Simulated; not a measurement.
# O6Ba2CCo, PBE: a self-consistent calculation at fixed positions

Program: an electronic-structure code (development build), plane waves with its own PAW datasets. The cell is a known structure type with other elements put in, then strained and with its atoms displaced. It was generated, and needn't be a real material.

## Input

Lengths are in Å, energies in eV and positions fractional. Keys for the starting density, mixing and convergence are left out.

```yaml
crystal:
  lattice:
    - [0.017747, 3.812543, 3.798292]
    - [3.872576, -0.018716, 3.834755]
    - [4.033613, 4.010042, -0.179753]
  atoms:
    - { symbol: O, position: [0.795878, 0.265258, 0.281903] }
    - { symbol: O, position: [0.283119, 0.759521, 0.239973] }
    - { symbol: O, position: [0.241113, 0.748608, 0.746159] }
    - { symbol: O, position: [0.69757, 0.276409, 0.735032] }
    - { symbol: O, position: [0.247885, 0.275622, 0.699763] }
    - { symbol: O, position: [0.730626, 0.783106, 0.250213] }
    - { symbol: Ba, position: [0.251496, 0.209015, 0.287609] }
    - { symbol: Ba, position: [0.74358, 0.741982, 0.728829] }
    - { symbol: C, position: [0.467777, 0.50431, 0.498281] }
    - { symbol: Co, position: [0.016534, 0.967729, 0.002283] }
kpoints:
  mp_grid: { grid: [4, 4, 4], shift: [0.5, 0.0, 0.5] }
magnetization:
  spin_polarized: false
scf:
  occupations: { method: fermi_dirac }
  lower_state_search: "off"
hamiltonian:
  pseudopotentials: { kind: paw }
  xc: pbe
basis:
  ecutwfc: 420
```

## Result

- Free energy: -20673.8395 eV per cell, -2067.3839 eV per atom (its zero depends on the PAW datasets)
- Energy extrapolated to zero smearing: -20673.6564 eV per cell
- Valence electrons: 77
- k-points at the start of the run: 32
- Spin: not polarised

Electrons near each atom are the smooth valence density's integral over a sphere (radii in Å: O 0.95, Ba 1.40, C 1.06, Co 1.39). The spheres may overlap, only waves up to 11 Å⁻¹ are summed, and the values aren't ionic charges.

| Atom | Electrons |
|---|---|
| O 1 | 5.51 |
| O 2 | 5.57 |
| O 3 | 5.57 |
| O 4 | 5.49 |
| O 5 | 5.58 |
| O 6 | 5.55 |
| Ba 7 | 7.55 |
| Ba 8 | 7.46 |
| C 9 | 3.23 |
| Co 10 | 16.94 |

Long-wave Fourier components of the smooth valence density, as its integral over the cell times exp(-iG·r), in electrons:

| h k l | d, Å | Re | Im |
|---|---|---|---|
| 0 0 1 | 4.738 | 6.39 | -0.31 |
| 0 1 0 | 4.488 | 11.7 | 3.15 |
| 1 1 1 | 4.457 | 8.37 | 1.74 |
| 1 0 0 | 4.431 | 9.70 | -2.47 |
| 0 1 1 | 3.939 | 16.0 | 2.21 |
| 1 0 1 | 3.913 | 15.8 | -1.81 |
| 1 1 0 | 3.900 | 15.6 | -0.80 |
| 0 1 -1 | 2.840 | 11.6 | 8.65 |
| 1 1 2 | 2.839 | 12.2 | 4.89 |
| 1 0 -1 | 2.821 | 11.2 | 0.52 |
| 1 2 1 | 2.725 | 11.1 | 7.83 |
| 1 -1 0 | 2.717 | 10.5 | -2.65 |
| 2 1 1 | 2.691 | 10.1 | -2.92 |
| 0 1 2 | 2.437 | 10.2 | 1.19 |

This state isn't known to be the ground state.
